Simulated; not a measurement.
# Cl4S4Pb6, r2SCAN: a self-consistent calculation at fixed positions

Program: an electronic-structure code (development build), plane waves with its own PAW datasets. The cell is a known structure type with other elements put in, then strained and with its atoms displaced. It was generated, and needn't be a real material.

## Input

Lengths are in Å, energies in eV and positions fractional. Keys for the starting density, mixing and convergence are left out.

```yaml
crystal:
  lattice:
    - [-4.619306, 4.616225, 4.514949]
    - [4.732275, -4.550343, 4.562036]
    - [4.566276, 4.497312, -4.449067]
  atoms:
    - { symbol: Cl, position: [0.079934, 0.043919, 0.053506] }
    - { symbol: Cl, position: [0.514771, 0.07648, 0.463757] }
    - { symbol: Cl, position: [0.463082, 0.502683, 0.021231] }
    - { symbol: Cl, position: [0.98454, 0.454387, 0.527049] }
    - { symbol: S, position: [0.53306, 0.533884, 0.541049] }
    - { symbol: S, position: [0.503221, 0.02504, 0.957585] }
    - { symbol: S, position: [0.939719, 0.516406, 0.0076] }
    - { symbol: S, position: [0.957308, 0.951392, 0.487067] }
    - { symbol: Pb, position: [0.274452, 0.53505, 0.341949] }
    - { symbol: Pb, position: [0.728429, 0.940674, 0.167226] }
    - { symbol: Pb, position: [0.307598, 0.256634, 0.567958] }
    - { symbol: Pb, position: [0.229649, 0.759757, 0.968551] }
    - { symbol: Pb, position: [0.563877, 0.298807, 0.258441] }
    - { symbol: Pb, position: [0.99062, 0.207051, 0.766847] }
kpoints:
  mp_grid: { grid: [3, 3, 3], shift: [0.0, 0.5, 0.5] }
magnetization:
  spin_polarized: false
scf:
  occupations: { method: fermi_dirac }
  lower_state_search: "off"
hamiltonian:
  pseudopotentials: { kind: paw }
  xc: r2scan
basis:
  ecutwfc: 500
```

## Result

- Free energy: -79484.2850 eV per cell, -5677.4489 eV per atom (its zero depends on the PAW datasets)
- Energy extrapolated to zero smearing: -79484.2253 eV per cell
- Valence electrons: 136
- k-points at the start of the run: 14
- Spin: not polarised

Electrons near each atom are the smooth valence density's integral over a sphere (radii in Å: Cl 1.28, S 1.32, Pb 1.40). The spheres may overlap, only waves up to 11 Å⁻¹ are summed, and the values aren't ionic charges.

| Atom | Electrons |
|---|---|
| Cl 1 | 6.20 |
| Cl 2 | 6.24 |
| Cl 3 | 6.20 |
| Cl 4 | 6.21 |
| S 5 | 5.79 |
| S 6 | 5.56 |
| S 7 | 5.23 |
| S 8 | 5.51 |
| Pb 9 | 12.23 |
| Pb 10 | 12.05 |
| Pb 11 | 12.04 |
| Pb 12 | 12.00 |
| Pb 13 | 12.08 |
| Pb 14 | 12.02 |

Long-wave Fourier components of the smooth valence density, as the integral over the cell of the density times exp(-iG·r), in electrons:

| h k l | d, Å | Re | Im |
|---|---|---|---|
| 0 1 0 | 6.575 | -1.70 | -19.5 |
| 1 -1 0 | 6.546 | 3.66 | 12.7 |
| 1 0 0 | 6.478 | -5.95 | -16.1 |
| 0 0 1 | 6.469 | 0.91 | -14.1 |
| 1 0 -1 | 6.415 | -3.74 | -17.1 |
| 0 1 -1 | 6.383 | 5.21 | 19.1 |
| 1 -1 -1 | 4.648 | -12.0 | -0.62 |
| 1 -1 1 | 4.556 | -15.8 | 2.03 |
| 1 1 -1 | 4.537 | -15.9 | -3.46 |
| 1 -2 0 | 3.804 | 9.70 | 14.8 |
| 0 1 1 | 3.793 | 16.3 | 20.1 |
| 1 1 0 | 3.764 | 7.28 | 17.5 |
| 2 -1 -1 | 3.760 | -5.71 | 13.7 |
| 1 0 1 | 3.749 | 12.3 | 21.0 |

This state isn't known to be the ground state.
